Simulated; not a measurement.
# O5Ba2MoCo, r2SCAN: a self-consistent calculation at fixed positions

Program: an electronic-structure code (development build), plane waves with its own PAW datasets. The cell is a crystal's, with a point defect. It was generated, and needn't be a real material.

## Input

Lengths are in Å, energies in eV and positions fractional. Keys for the starting density, mixing and convergence are left out.

```yaml
crystal:
  lattice:
    - [0.04248, 4.02217, 4.008826]
    - [4.208463, -0.13979, 4.191096]
    - [4.012229, 4.008205, 0.056444]
  atoms:
    - { symbol: O, position: [0.733289, 0.253297, 0.271695] }
    - { symbol: O, position: [0.249948, 0.75236, 0.257692] }
    - { symbol: O, position: [0.739762, 0.261716, 0.737996] }
    - { symbol: O, position: [0.260663, 0.25877, 0.734795] }
    - { symbol: O, position: [0.747811, 0.731483, 0.259121] }
    - { symbol: Ba, position: [0.250853, 0.247416, 0.244839] }
    - { symbol: Ba, position: [0.748104, 0.744282, 0.755455] }
    - { symbol: Mo, position: [0.498968, 0.50639, 0.498438] }
    - { symbol: Co, position: [0.998756, 0.005312, 0.999792] }
kpoints:
  mp_grid: { grid: [4, 4, 4], shift: [0.0, 0.5, 0.0] }
magnetization:
  spin_polarized: false
scf:
  occupations: { method: fermi_dirac }
  lower_state_search: "off"
hamiltonian:
  pseudopotentials: { kind: paw }
  xc: r2scan
basis:
  ecutwfc: 500
```

## Result

- Free energy: -24876.5305 eV per cell, -2764.0589 eV per atom (its zero depends on the PAW datasets)
- Energy extrapolated to zero smearing: -24876.4289 eV per cell
- Valence electrons: 81
- k-points at the start of the run: 32
- Spin: not polarised

Electrons near each atom are the smooth valence density's integral over a sphere (radii in Å: O 0.95, Ba 1.40, Mo 1.40, Co 1.39). The spheres may overlap, only waves up to 11 Å⁻¹ are summed, and the values aren't ionic charges.

| Atom | Electrons |
|---|---|
| O 1 | 5.68 |
| O 2 | 5.68 |
| O 3 | 5.70 |
| O 4 | 5.69 |
| O 5 | 5.70 |
| Ba 6 | 7.38 |
| Ba 7 | 7.38 |
| Mo 8 | 13.16 |
| Co 9 | 16.44 |

Long-wave Fourier components of the smooth valence density, as its integral over the cell times exp(-iG·r), in electrons:

| h k l | d, Å | Re | Im |
|---|---|---|---|
| 0 1 0 | 4.913 | 2.70 | -5.59 |
| 1 1 1 | 4.695 | 2.59 | -5.54 |
| 1 0 0 | 4.629 | 2.87 | 5.37 |
| 0 0 1 | 4.609 | 2.50 | -5.41 |
| 0 1 1 | 4.082 | 28.7 | 0.06 |
| 1 0 1 | 4.082 | 18.4 | -0.46 |
| 1 1 0 | 4.065 | 18.5 | -0.72 |
| 1 2 1 | 2.967 | 22.1 | -1.30 |
| 1 -1 0 | 2.940 | 21.8 | -1.13 |
| 0 1 -1 | 2.923 | 13.1 | 0.31 |
| 2 1 1 | 2.839 | 12.5 | -0.17 |
| 1 1 2 | 2.835 | 21.0 | 0.92 |
| 1 0 -1 | 2.801 | 20.8 | -0.49 |
| 0 2 1 | 2.533 | 4.99 | 3.58 |

This state isn't known to be the ground state.
